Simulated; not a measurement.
# B12Si2, PBEsol: a self-consistent calculation at fixed positions

Program: an electronic-structure code (development build), plane waves with its own PAW datasets. The cell is a slab in vacuum. It was generated, and needn't be a real material.

## Input

Lengths are in Å, energies in eV and positions fractional. Keys for the starting density, mixing and convergence are left out.

```yaml
crystal:
  lattice:
    - [4.069011, 0.0, 0.0]
    - [0.093561, -4.079303, 0.0]
    - [0.0, 0.0, 24.61681936]
  atoms:
    - { symbol: B, position: [0.214398, 0.468904, 0.42904027] }
    - { symbol: B, position: [0.232564, 0.50464, 0.6025101] }
    - { symbol: B, position: [0.523588, 0.499938, 0.38655747] }
    - { symbol: B, position: [0.516237, 0.521742, 0.55017276] }
    - { symbol: B, position: [0.778524, 0.483802, 0.42890583] }
    - { symbol: B, position: [0.862772, 0.52988, 0.6049724] }
    - { symbol: B, position: [0.4955, 0.498644, 0.47683717] }
    - { symbol: B, position: [0.548663, 0.519933, 0.65470763] }
    - { symbol: B, position: [0.53046, 0.230124, 0.43571727] }
    - { symbol: B, position: [0.567389, 0.255753, 0.60195004] }
    - { symbol: B, position: [0.507439, 0.79049, 0.4332957] }
    - { symbol: B, position: [0.48516, 0.777117, 0.60565769] }
    - { symbol: Si, position: [0.029863, 0.003501, 0.34529237] }
    - { symbol: Si, position: [0.019969, 0.021049, 0.52599927] }
kpoints:
  mp_grid: { grid: [5, 5, 1], shift: [0.5, 0.0, 0.0] }
magnetization:
  spin_polarized: false
scf:
  occupations: { method: fermi_dirac }
  lower_state_search: "off"
hamiltonian:
  pseudopotentials: { kind: paw }
  xc: pbesol
efield:
  axis: 3
  dipole_correction: true
  amplitude: 0.143
basis:
  ecutwfc: 420
```

## Result

- Free energy: -3058.7662 eV per cell, -218.4833 eV per atom (its zero depends on the PAW datasets)
- Energy extrapolated to zero smearing: -3058.7002 eV per cell
- Valence electrons: 44
- k-points at the start of the run: 13
- Spin: not polarised

Electrons near each atom are the smooth valence density's integral over a sphere (radii in Å: B 1.15, Si 1.40). The spheres may overlap, only waves up to 11 Å⁻¹ are summed, and the values aren't ionic charges.

| Atom | Electrons |
|---|---|
| B 1 | 3.68 |
| B 2 | 3.95 |
| B 3 | 3.68 |
| B 4 | 3.32 |
| B 5 | 4.20 |
| B 6 | 3.55 |
| B 7 | 3.97 |
| B 8 | 3.10 |
| B 9 | 4.22 |
| B 10 | 3.54 |
| B 11 | 3.65 |
| B 12 | 3.60 |
| Si 13 | 2.43 |
| Si 14 | 2.47 |

Long-wave Fourier components of the smooth valence density, as its integral over the cell times exp(-iG·r), in electrons:

| h k l | d, Å | Re | Im |
|---|---|---|---|
| 0 0 1 | 24.617 | -35.9 | 0.65 |
| 0 0 2 | 12.308 | 17.1 | -0.78 |
| 0 0 3 | 8.206 | 1.40 | -0.28 |
| 0 0 4 | 6.154 | -11.3 | 2.68 |
| 0 0 5 | 4.923 | 12.1 | -5.35 |
| 0 0 6 | 4.103 | -8.32 | 6.50 |
| 0 1 0 | 4.079 | -11.3 | -0.08 |
| 1 0 0 | 4.068 | -9.76 | 1.14 |
| 0 1 1 | 4.024 | 8.68 | -2.20 |
| 0 1 -1 | 4.024 | 10.3 | 2.64 |
| 1 0 1 | 4.013 | 7.92 | -2.51 |
| 1 0 -1 | 4.013 | 8.80 | 0.79 |
| 0 1 2 | 3.872 | -3.73 | 1.75 |
| 0 1 -2 | 3.872 | -6.13 | -2.77 |

This state isn't known to be the ground state.
